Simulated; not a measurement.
# YIn5Co, a composed functional: a self-consistent calculation at fixed positions

Program: an electronic-structure code (development build), plane waves with its own PAW datasets. The cell is a known structure type with other elements put in, at an estimated volume. It was generated, and needn't be a real material.

## Input

Lengths are in Å, energies in eV and positions fractional. Keys for the starting density, mixing and convergence are left out.

```yaml
crystal:
  lattice:
    - [4.640077, 0.0, 0.0]
    - [0.0, 4.640077, 0.0]
    - [0.0, 0.0, 7.565189]
  atoms:
    - { symbol: "Y", position: [0.0, 0.0, 0.0] }
    - { symbol: In, position: [0.5, 0.5, 0.0] }
    - { symbol: In, position: [0.5, 0.0, 0.30469] }
    - { symbol: In, position: [0.0, 0.5, 0.30469] }
    - { symbol: In, position: [0.5, 0.0, 0.69531] }
    - { symbol: In, position: [0.0, 0.5, 0.69531] }
    - { symbol: Co, position: [0.0, 0.0, 0.5] }
kpoints:
  mp_grid: { grid: [4, 4, 3], shift: [0.0, 0.0, 0.0] }
magnetization:
  spin_polarized: false
scf:
  occupations: { method: fermi_dirac }
  lower_state_search: "off"
hamiltonian:
  pseudopotentials: { kind: paw }
  xc: { exchange: r2scan, correlation: pbe }
basis:
  ecutwfc: 500
```

## Result

- Free energy: -37049.3799 eV per cell, -5292.7686 eV per atom (its zero depends on the PAW datasets)
- Energy extrapolated to zero smearing: -37049.3322 eV per cell
- Valence electrons: 93
- k-points at the start of the run: 12
- Spin: not polarised

Electrons near each atom are the smooth valence density's integral over a sphere (radii in Å: Y 1.40, In 1.40, Co 1.39). The spheres may overlap, only waves up to 11 Å⁻¹ are summed, and the values aren't ionic charges.

| Atom | Electrons |
|---|---|
| Y 1 | 8.85 |
| In 2 | 11.48 |
| In 3 | 11.47 |
| In 4 | 11.47 |
| In 5 | 11.47 |
| In 6 | 11.47 |
| Co 7 | 16.56 |

Long-wave Fourier components of the smooth valence density, as its integral over the cell times exp(-iG·r), in electrons:

| h k l | d, Å | Re | Im |
|---|---|---|---|
| 0 0 1 | 7.565 | -10.7 | 0.00 |
| 0 1 0 | 4.640 | 12.6 | 0.00 |
| 1 0 0 | 4.640 | 12.6 | 0.00 |
| 0 1 1 | 3.955 | -16.7 | 0.00 |
| 0 1 -1 | 3.955 | -16.7 | 0.00 |
| 1 0 1 | 3.955 | -16.7 | 0.00 |
| 1 0 -1 | 3.955 | -16.7 | 0.00 |
| 0 0 2 | 3.783 | 1.80 | 0.00 |
| 1 1 0 | 3.281 | -5.55 | 0.00 |
| 1 -1 0 | 3.281 | -5.55 | 0.00 |
| 1 1 1 | 3.010 | 10.3 | 0.00 |
| 1 1 -1 | 3.010 | 10.3 | 0.00 |
| 1 -1 1 | 3.010 | 10.3 | 0.00 |
| 1 -1 -1 | 3.010 | 10.3 | 0.00 |

This state isn't known to be the ground state.
